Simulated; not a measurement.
# Rh4Sb4, PBE: a self-consistent calculation at fixed positions

Program: an electronic-structure code (development build), plane waves with its own PAW datasets. The cell matches entry 9009911 of the Crystallography Open Database, at 1.028 times its volume per atom.

## Input

Lengths are in Å, energies in eV and positions fractional. Keys for the starting density, mixing and convergence are left out.

```yaml
crystal:
  lattice:
    - [6.02773323, 0.0, 0.0]
    - [0.0, 3.89827331, 0.0]
    - [0.0, 0.0, 6.38343389]
  atoms:
    - { symbol: Rh, position: [0.0053, 0.25, 0.1942], spin: 1, spin_axis: [0.78107, 0.18564, 0.59621] }
    - { symbol: Rh, position: [0.4947, 0.75, 0.6942], spin: 1, spin_axis: [0.1956, -0.5625, -0.80333] }
    - { symbol: Rh, position: [0.5053, 0.25, 0.3058], spin: 1, spin_axis: [0.28757, -0.21007, -0.93444] }
    - { symbol: Rh, position: [0.9947, 0.75, 0.8058], spin: 1, spin_axis: [-0.99099, 0.09853, -0.09075] }
    - { symbol: Sb, position: [0.1949, 0.25, 0.5915] }
    - { symbol: Sb, position: [0.3051, 0.75, 0.0915] }
    - { symbol: Sb, position: [0.6949, 0.25, 0.9085] }
    - { symbol: Sb, position: [0.8051, 0.75, 0.4085] }
kpoints:
  mp_grid: { grid: [3, 5, 3], shift: [0.0, 0.0, 0.5] }
magnetization:
  noncollinear: true
  spin_orbit: false
scf:
  occupations: { method: fermi_dirac, width: 0.0794 }
hamiltonian:
  pseudopotentials: { kind: paw }
  xc: pbe
basis:
  ecutwfc: 420
```

## Result

- Free energy: -51553.2488 eV per cell, -6444.1561 eV per atom (its zero depends on the PAW datasets)
- Energy extrapolated to zero smearing: -51553.2139 eV per cell
- Valence electrons: 128
- k-points at the start of the run: 27
- Spin: spinor wavefunctions, with every site's spin moment under 0.01 μB

Electrons near each atom are the smooth valence density's integral over a sphere (radii in Å: Rh 1.40, Sb 1.40). The spheres may overlap, only waves up to 11 Å⁻¹ are summed, and the values aren't ionic charges.

| Atom | Electrons |
|---|---|
| Rh 1 | 16.39 |
| Rh 2 | 16.39 |
| Rh 3 | 16.39 |
| Rh 4 | 16.39 |
| Sb 5 | 13.24 |
| Sb 6 | 13.24 |
| Sb 7 | 13.24 |
| Sb 8 | 13.24 |

Long-wave Fourier components of the smooth valence density, as its integral over the cell times exp(-iG·r), in electrons:

| h k l | d, Å | Re | Im |
|---|---|---|---|
| 1 0 1 | 4.383 | 5.73 | 0.00 |
| 1 0 -1 | 4.383 | 5.73 | 0.00 |
| 0 1 1 | 3.327 | -22.9 | 0.00 |
| 0 1 -1 | 3.327 | 22.9 | 0.00 |
| 0 0 2 | 3.192 | -19.4 | 0.00 |
| 2 0 0 | 3.014 | 15.8 | 0.00 |
| 1 1 1 | 2.913 | 26.7 | 0.00 |
| 1 1 -1 | 2.913 | 26.7 | 0.00 |
| 1 -1 1 | 2.913 | -26.7 | 0.00 |
| 1 -1 -1 | 2.913 | -26.7 | 0.00 |
| 1 0 2 | 2.821 | -29.6 | 0.00 |
| 1 0 -2 | 2.821 | 29.6 | 0.00 |
| 2 0 1 | 2.725 | 8.93 | 0.00 |
| 2 0 -1 | 2.725 | -8.93 | 0.00 |

This state isn't known to be the ground state.
